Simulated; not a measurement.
# Re2Ga4O8, a composed functional: a self-consistent calculation at fixed positions

Program: an electronic-structure code (development build), plane waves with its own PAW datasets. The cell is a known structure type with other elements put in, at an estimated volume, with no exact symmetry. It was generated, and needn't be a real material.

## Input

Lengths are in Å, energies in eV and positions fractional. Keys for the starting density, mixing and convergence are left out.

```yaml
crystal:
  lattice:
    - [2.647163, 0.0, 4.230472]
    - [0.0, 7.944944, 0.0]
    - [-2.344023, 0.0, 4.230472]
  atoms:
    - { symbol: Re, position: [0.0599, 0.25, 0.9703] }
    - { symbol: Re, position: [0.947, 0.7501, 0.027] }
    - { symbol: Ga, position: [0.3488, 0.0535, 0.3639] }
    - { symbol: Ga, position: [0.6585, 0.9486, 0.7095] }
    - { symbol: Ga, position: [0.6576, 0.5523, 0.7098] }
    - { symbol: Ga, position: [0.3478, 0.4476, 0.364] }
    - { symbol: O, position: [0.3684, 0.0607, 0.0031] }
    - { symbol: O, position: [0.3668, 0.4426, 0.9999] }
    - { symbol: O, position: [0.0042, 0.9985, 0.6711] }
    - { symbol: O, position: [0.001, 0.5028, 0.6714] }
    - { symbol: O, position: [0.6349, 0.8408, 0.3663] }
    - { symbol: O, position: [0.6399, 0.5608, 0.3643] }
    - { symbol: O, position: [0.6242, 0.7523, 0.8641] }
    - { symbol: O, position: [0.3868, 0.2494, 0.4838] }
kpoints:
  mp_grid: { grid: [4, 3, 4], shift: [0.5, 0.0, 0.0] }
magnetization:
  spin_polarized: false
scf:
  occupations: { method: gaussian, width: 0.0104 }
  lower_state_search: "off"
hamiltonian:
  pseudopotentials: { kind: paw }
  xc: { exchange: { rpw86: 0.85, slater: 0.15 }, correlation: lyp }
basis:
  ecutwfc: 420
```

## Result

- Free energy: -41447.0334 eV per cell, -2960.5024 eV per atom (its zero depends on the PAW datasets)
- Energy extrapolated to zero smearing: -41447.0329 eV per cell
- Valence electrons: 130
- k-points at the start of the run: 24
- Spin: not polarised

Electrons near each atom are the smooth valence density's integral over a sphere (radii in Å: Re 1.40, Ga 1.40, O 0.95). The spheres may overlap, only waves up to 11 Å⁻¹ are summed, and the values aren't ionic charges.

| Atom | Electrons |
|---|---|
| Re 1 | 13.30 |
| Re 2 | 13.82 |
| Ga 3 | 14.26 |
| Ga 4 | 14.52 |
| Ga 5 | 15.04 |
| Ga 6 | 14.88 |
| O 7 | 5.92 |
| O 8 | 5.94 |
| O 9 | 5.92 |
| O 10 | 5.94 |
| O 11 | 5.84 |
| O 12 | 5.94 |
| O 13 | 5.96 |
| O 14 | 5.94 |

Long-wave Fourier components of the smooth valence density, as its integral over the cell times exp(-iG·r), in electrons:

| h k l | d, Å | Re | Im |
|---|---|---|---|
| 0 1 0 | 7.945 | -2.21 | 2.76 |
| 1 0 0 | 4.366 | -14.3 | 0.37 |
| 0 0 1 | 4.231 | -0.88 | 9.27 |
| 1 0 1 | 4.231 | -0.95 | 9.40 |
| 0 2 0 | 3.973 | 20.7 | 0.74 |
| 1 1 0 | 3.826 | -30.8 | -2.26 |
| 1 -1 0 | 3.826 | 33.1 | -0.68 |
| 0 1 1 | 3.735 | -6.20 | 4.67 |
| 0 1 -1 | 3.735 | 8.75 | 1.73 |
| 1 1 1 | 3.734 | 6.91 | -2.44 |
| 1 -1 1 | 3.734 | -10.8 | 3.03 |
| 1 2 0 | 2.938 | -21.3 | -3.93 |
| 1 -2 0 | 2.938 | -19.9 | -2.78 |
| 0 2 1 | 2.896 | -24.8 | 6.08 |

This state isn't known to be the ground state.
